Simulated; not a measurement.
# Se2Na2Te2, PBE: a self-consistent calculation at fixed positions

Program: an electronic-structure code (development build), plane waves with its own PAW datasets. The cell is a known structure type with other elements put in, at an estimated volume. It was generated, and needn't be a real material.

## Input

Lengths are in Å, energies in eV and positions fractional. Keys for the starting density, mixing and convergence are left out.

```yaml
crystal:
  lattice:
    - [4.568302, 0.0, 0.0]
    - [0.0, 4.568302, 0.0]
    - [0.0, 0.0, 7.598981]
  atoms:
    - { symbol: Se, position: [0.25, 0.25, 0.723] }
    - { symbol: Se, position: [0.75, 0.75, 0.277] }
    - { symbol: Na, position: [0.25, 0.25, 0.151] }
    - { symbol: Na, position: [0.75, 0.75, 0.849] }
    - { symbol: Te, position: [0.75, 0.25, 0.5] }
    - { symbol: Te, position: [0.25, 0.75, 0.5] }
kpoints:
  mp_grid: { grid: [4, 4, 3], shift: [0.0, 0.0, 0.5] }
magnetization:
  spin_polarized: false
scf:
  occupations: { method: fermi_dirac }
  lower_state_search: "off"
hamiltonian:
  pseudopotentials: { kind: paw }
  xc: pbe
basis:
  ecutwfc: 420
```

## Result

- Free energy: -27869.7909 eV per cell, -4644.9651 eV per atom (its zero depends on the PAW datasets)
- Energy extrapolated to zero smearing: -27869.6703 eV per cell
- Valence electrons: 82
- k-points at the start of the run: 12
- Spin: not polarised

Electrons near each atom are the smooth valence density's integral over a sphere (radii in Å: Se 1.40, Na 1.40, Te 1.40). The spheres may overlap, only waves up to 11 Å⁻¹ are summed, and the values aren't ionic charges.

| Atom | Electrons |
|---|---|
| Se 1 | 15.00 |
| Se 2 | 15.00 |
| Na 3 | 8.18 |
| Na 4 | 8.18 |
| Te 5 | 14.02 |
| Te 6 | 14.02 |

Long-wave Fourier components of the smooth valence density, as its integral over the cell times exp(-iG·r), in electrons:

| h k l | d, Å | Re | Im |
|---|---|---|---|
| 0 0 1 | 7.599 | -24.2 | 0.00 |
| 0 1 1 | 3.915 | 13.0 | 0.00 |
| 0 1 -1 | 3.915 | -13.0 | 0.00 |
| 1 0 1 | 3.915 | 13.0 | 0.00 |
| 1 0 -1 | 3.915 | -13.0 | 0.00 |
| 0 0 2 | 3.800 | -5.81 | 0.00 |
| 1 1 0 | 3.230 | -16.6 | 0.00 |
| 1 -1 0 | 3.230 | 16.6 | 0.00 |
| 1 1 1 | 2.973 | -22.6 | 0.00 |
| 1 1 -1 | 2.973 | -22.6 | 0.00 |
| 1 -1 1 | 2.973 | 22.6 | 0.00 |
| 1 -1 -1 | 2.973 | 22.6 | 0.00 |
| 0 1 2 | 2.921 | -19.4 | 0.00 |
| 0 1 -2 | 2.921 | 19.4 | 0.00 |

This state isn't known to be the ground state.
